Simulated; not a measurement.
# Li3TbBi2, PBE: a self-consistent calculation at fixed positions

Program: an electronic-structure code (development build), plane waves with its own PAW datasets. The cell is strained, with displaced atoms. It was generated, and needn't be a real material.

## Input

Lengths are in Å, energies in eV and positions fractional. Keys for the starting density, mixing and convergence are left out.

```yaml
crystal:
  lattice:
    - [4.772353, 0.010698, -0.02757]
    - [-2.376911, 4.00825, -0.036374]
    - [-0.043649, -0.091696, 7.542723]
  atoms:
    - { symbol: Li, position: [0.292971, 0.65497, 0.68194] }
    - { symbol: Li, position: [0.64257, 0.325654, 0.32259] }
    - { symbol: Li, position: [0.001607, 0.030929, 0.503522] }
    - { symbol: Tb, position: [0.031039, 0.04149, 0.005676] }
    - { symbol: Bi, position: [0.366182, 0.673162, 0.239707] }
    - { symbol: Bi, position: [0.688071, 0.325834, 0.767587] }
kpoints:
  mp_grid: { grid: [5, 5, 3], shift: [0.5, 0.0, 0.5] }
magnetization:
  spin_polarized: false
scf:
  occupations: { method: fermi_dirac }
  lower_state_search: "off"
hamiltonian:
  pseudopotentials: { kind: paw }
  xc: pbe
basis:
  ecutwfc: 420
```

## Result

- Free energy: -35349.6027 eV per cell, -5891.6004 eV per atom (its zero depends on the PAW datasets)
- Energy extrapolated to zero smearing: -35349.1669 eV per cell
- Valence electrons: 58
- k-points at the start of the run: 38
- Spin: not polarised

Electrons near each atom are the smooth valence density's integral over a sphere (radii in Å: Li 1.40, Tb 1.40, Bi 1.40). The spheres may overlap, only waves up to 11 Å⁻¹ are summed, and the values aren't ionic charges.

| Atom | Electrons |
|---|---|
| Li 1 | 2.74 |
| Li 2 | 2.74 |
| Li 3 | 2.45 |
| Tb 4 | 16.82 |
| Bi 5 | 13.01 |
| Bi 6 | 13.00 |

Long-wave Fourier components of the smooth valence density, as its integral over the cell times exp(-iG·r), in electrons:

| h k l | d, Å | Re | Im |
|---|---|---|---|
| 0 0 1 | 7.541 | 14.6 | -0.58 |
| 1 0 0 | 4.110 | 3.09 | -1.27 |
| 1 -1 0 | 4.094 | 3.43 | 2.84 |
| 0 1 0 | 4.013 | 3.85 | -4.19 |
| 0 0 2 | 3.770 | -6.53 | -0.09 |
| 1 0 -1 | 3.643 | 23.7 | -4.94 |
| 1 -1 1 | 3.602 | 24.1 | -3.24 |
| 1 -1 -1 | 3.594 | -1.78 | 4.12 |
| 0 1 -1 | 3.579 | -2.56 | -2.74 |
| 1 0 1 | 3.575 | -1.72 | 1.05 |
| 0 1 1 | 3.507 | 23.7 | -3.77 |
| 1 0 -2 | 2.810 | 25.8 | -1.69 |
| 0 1 -2 | 2.782 | 15.6 | -2.25 |
| 1 -1 2 | 2.777 | 25.3 | -1.46 |

This state isn't known to be the ground state.
